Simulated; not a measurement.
# Na2Sb2O6, HSE06: a self-consistent calculation at fixed positions

Program: an electronic-structure code (development build), plane waves with its own PAW datasets. The cell is strained, with displaced atoms. It was generated, and needn't be a real material.

## Input

Lengths are in Å, energies in eV and positions fractional. Keys for the starting density, mixing and convergence are left out.

```yaml
crystal:
  lattice:
    - [2.702522, 4.665397, 0.01921]
    - [-2.694029, 4.660494, 0.012275]
    - [0.004117, -3.090415, 5.35536]
  atoms:
    - { symbol: Na, position: [0.648408, 0.656, 0.914287] }
    - { symbol: Na, position: [0.368676, 0.357758, 0.063072] }
    - { symbol: Sb, position: [0.80206, 0.840866, 0.494985] }
    - { symbol: Sb, position: [0.139451, 0.130367, 0.454183] }
    - { symbol: O, position: [0.840523, 0.057296, 0.320122] }
    - { symbol: O, position: [0.464463, 0.795893, 0.298533] }
    - { symbol: O, position: [0.030202, 0.461267, 0.316028] }
    - { symbol: O, position: [0.161191, 0.975429, 0.738511] }
    - { symbol: O, position: [0.58022, 0.160355, 0.722535] }
    - { symbol: O, position: [0.930118, 0.579336, 0.714968] }
kpoints:
  mp_grid: { grid: [2, 2, 2], shift: [0, 0, 0] }
magnetization:
  spin_polarized: false
scf:
  occupations: { method: fermi_dirac }
hamiltonian:
  pseudopotentials: { kind: paw }
  xc: hse06
basis:
  ecutwfc: 420
```

## Result

The hybrid ran on the mesh above. Its free energy and density were then corrected to a 4×4×4 mesh, by adding the change that a PBE run showed between the two meshes.

- Free energy: -19350.3769 eV per cell, -1935.0377 eV per atom (its zero depends on the PAW datasets)
- Valence electrons: 84
- k-points at the start of the run: 8
- Spin: not polarised

Electrons near each atom are the smooth valence density's integral over a sphere (radii in Å: Na 1.40, Sb 1.40, O 0.95). The spheres may overlap, only waves up to 11 Å⁻¹ are summed, and the values aren't ionic charges.

| Atom | Electrons |
|---|---|
| Na 1 | 8.40 |
| Na 2 | 8.29 |
| Sb 3 | 14.39 |
| Sb 4 | 14.26 |
| O 5 | 6.09 |
| O 6 | 5.92 |
| O 7 | 5.82 |
| O 8 | 5.65 |
| O 9 | 5.72 |
| O 10 | 5.70 |

Long-wave Fourier components of the smooth valence density, as the integral over the cell of the density times exp(-iG·r), in electrons:

| h k l | d, Å | Re | Im |
|---|---|---|---|
| 0 0 1 | 5.366 | -18.3 | -1.34 |
| 1 0 0 | 4.496 | 7.06 | 5.16 |
| 0 1 0 | 4.484 | 9.29 | 2.44 |
| 1 1 -1 | 4.471 | 6.74 | 3.29 |
| 1 1 0 | 4.047 | -15.0 | -2.68 |
| 0 1 -1 | 4.035 | -16.4 | -1.31 |
| 1 0 -1 | 4.032 | -15.0 | -2.05 |
| 1 0 1 | 3.058 | -22.6 | -4.84 |
| 0 1 1 | 3.050 | -21.7 | -1.52 |
| 1 1 -2 | 3.036 | -22.1 | 3.57 |
| 1 -1 0 | 2.698 | 18.9 | 1.71 |
| 2 1 -1 | 2.696 | 13.2 | 1.96 |
| 1 2 -1 | 2.692 | 18.4 | 1.44 |
| 0 0 2 | 2.683 | 1.35 | 10.8 |

This state isn't known to be the ground state.
